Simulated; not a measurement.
# Tl8In8S16Sb, r2SCAN: a self-consistent calculation at fixed positions

Program: an electronic-structure code (development build), plane waves with its own PAW datasets. The cell is a crystal's, with a point defect. It was generated, and needn't be a real material. It carries a charge of -1 e.

## Input

Lengths are in Å, energies in eV and positions fractional. Keys for the starting density, mixing and convergence are left out.

```yaml
crystal:
  lattice:
    - [12.086154, -0.113644, -0.058143]
    - [-1.476163, 6.147196, 0.012599]
    - [2.834125, 3.317323, 11.128453]
  atoms:
    - { symbol: Tl, position: [0.428529, 0.624457, 0.670005] }
    - { symbol: Tl, position: [0.949725, 0.705023, 0.664379] }
    - { symbol: Tl, position: [0.062045, 0.325313, 0.349568] }
    - { symbol: Tl, position: [0.564028, 0.33897, 0.337341] }
    - { symbol: Tl, position: [0.103669, 0.346455, 0.909408] }
    - { symbol: Tl, position: [0.567013, 0.330041, 0.924138] }
    - { symbol: Tl, position: [0.400194, 0.628686, 0.092749] }
    - { symbol: Tl, position: [0.903576, 0.650203, 0.067651] }
    - { symbol: In, position: [0.236005, 0.079179, 0.163669] }
    - { symbol: In, position: [0.713441, 0.064242, 0.151404] }
    - { symbol: In, position: [0.292977, 0.943836, 0.833854] }
    - { symbol: In, position: [0.796972, 0.931162, 0.824374] }
    - { symbol: In, position: [0.301661, 0.80717, 0.413088] }
    - { symbol: In, position: [0.790024, 0.840489, 0.406074] }
    - { symbol: In, position: [0.187567, 0.188455, 0.586618] }
    - { symbol: In, position: [0.693261, 0.228483, 0.580457] }
    - { symbol: S, position: [0.158604, 0.707373, 0.091629] }
    - { symbol: S, position: [0.664468, 0.716154, 0.098841] }
    - { symbol: S, position: [0.344542, 0.250909, 0.905245] }
    - { symbol: S, position: [0.851536, 0.281762, 0.904329] }
    - { symbol: S, position: [0.421978, 0.045937, 0.159064] }
    - { symbol: S, position: [0.908947, 0.040578, 0.164943] }
    - { symbol: S, position: [0.088512, 0.925433, 0.825846] }
    - { symbol: S, position: [0.591077, 0.949951, 0.828516] }
    - { symbol: S, position: [0.135796, 0.840536, 0.368036] }
    - { symbol: S, position: [0.632354, 0.83314, 0.360567] }
    - { symbol: S, position: [0.374493, 0.173089, 0.636797] }
    - { symbol: S, position: [0.879066, 0.13943, 0.627089] }
    - { symbol: S, position: [0.301362, 0.428714, 0.367725] }
    - { symbol: S, position: [0.816831, 0.430496, 0.351491] }
    - { symbol: S, position: [0.202268, 0.594191, 0.643598] }
    - { symbol: S, position: [0.674494, 0.53454, 0.63644] }
    - { symbol: Sb, position: [0.877187, 0.470468, 0.485678] }
kpoints:
  mp_grid: { grid: [2, 3, 2], shift: [0.0, 0.0, 0.5] }
magnetization:
  spin_polarized: false
scf:
  occupations: { method: cold, width: 0.0446 }
  lower_state_search: "off"
hamiltonian:
  pseudopotentials: { kind: paw }
  xc: r2scan
total_charge: -1
basis:
  ecutwfc: 500
```

## Result

- Free energy: -157546.1967 eV per cell, -4774.1272 eV per atom (its zero depends on the PAW datasets)
- Energy extrapolated to zero smearing: -157546.1940 eV per cell
- Valence electrons: 320
- k-points at the start of the run: 6
- Spin: not polarised

Electrons near each atom are the smooth valence density's integral over a sphere (radii in Å: Tl 1.40, In 1.40, S 1.32, Sb 1.40). The spheres may overlap, only waves up to 11 Å⁻¹ are summed, and the values aren't ionic charges.

| Atom | Electrons |
|---|---|
| Tl 1 | 11.22 |
| Tl 2 | 11.23 |
| Tl 3 | 11.24 |
| Tl 4 | 11.18 |
| Tl 5 | 11.19 |
| Tl 6 | 11.24 |
| Tl 7 | 11.20 |
| Tl 8 | 11.19 |
| In 9 | 11.50 |
| In 10 | 11.51 |
| In 11 | 11.61 |
| In 12 | 11.52 |
| In 13 | 11.51 |
| In 14 | 11.74 |
| In 15 | 11.36 |
| In 16 | 11.96 |
| S 17 | 5.18 |
| S 18 | 5.29 |
| S 19 | 5.42 |
| S 20 | 5.20 |
| S 21 | 5.38 |
| S 22 | 5.28 |
| S 23 | 5.28 |
| S 24 | 5.24 |
| S 25 | 5.49 |
| S 26 | 5.62 |
| S 27 | 5.42 |
| S 28 | 5.56 |
| S 29 | 5.31 |
| S 30 | 5.91 |
| S 31 | 5.26 |
| S 32 | 5.42 |
| Sb 33 | 14.08 |

Long-wave Fourier components of the smooth valence density, as the integral over the cell of the density times exp(-iG·r), in electrons:

| h k l | d, Å | Re | Im |
|---|---|---|---|
| 1 0 0 | 11.192 | 7.54 | 5.69 |
| 0 0 1 | 11.139 | -13.5 | 0.46 |
| 1 0 1 | 9.425 | -7.89 | -7.02 |
| 1 0 -1 | 6.929 | -16.0 | -11.9 |
| 1 -1 0 | 6.018 | -3.78 | -8.89 |
| 0 1 1 | 5.951 | 22.7 | 4.63 |
| 0 1 0 | 5.873 | 4.34 | -6.58 |
| 2 0 1 | 5.733 | 8.85 | 1.99 |
| 1 0 2 | 5.712 | 9.87 | 14.3 |
| 1 -1 -1 | 5.621 | 4.73 | -0.81 |
| 2 0 0 | 5.596 | -38.1 | 15.6 |
| 0 0 2 | 5.569 | 6.27 | 2.30 |
| 1 -1 1 | 5.019 | 12.6 | 8.27 |
| 1 1 1 | 4.950 | -7.45 | 17.8 |

This state isn't known to be the ground state.
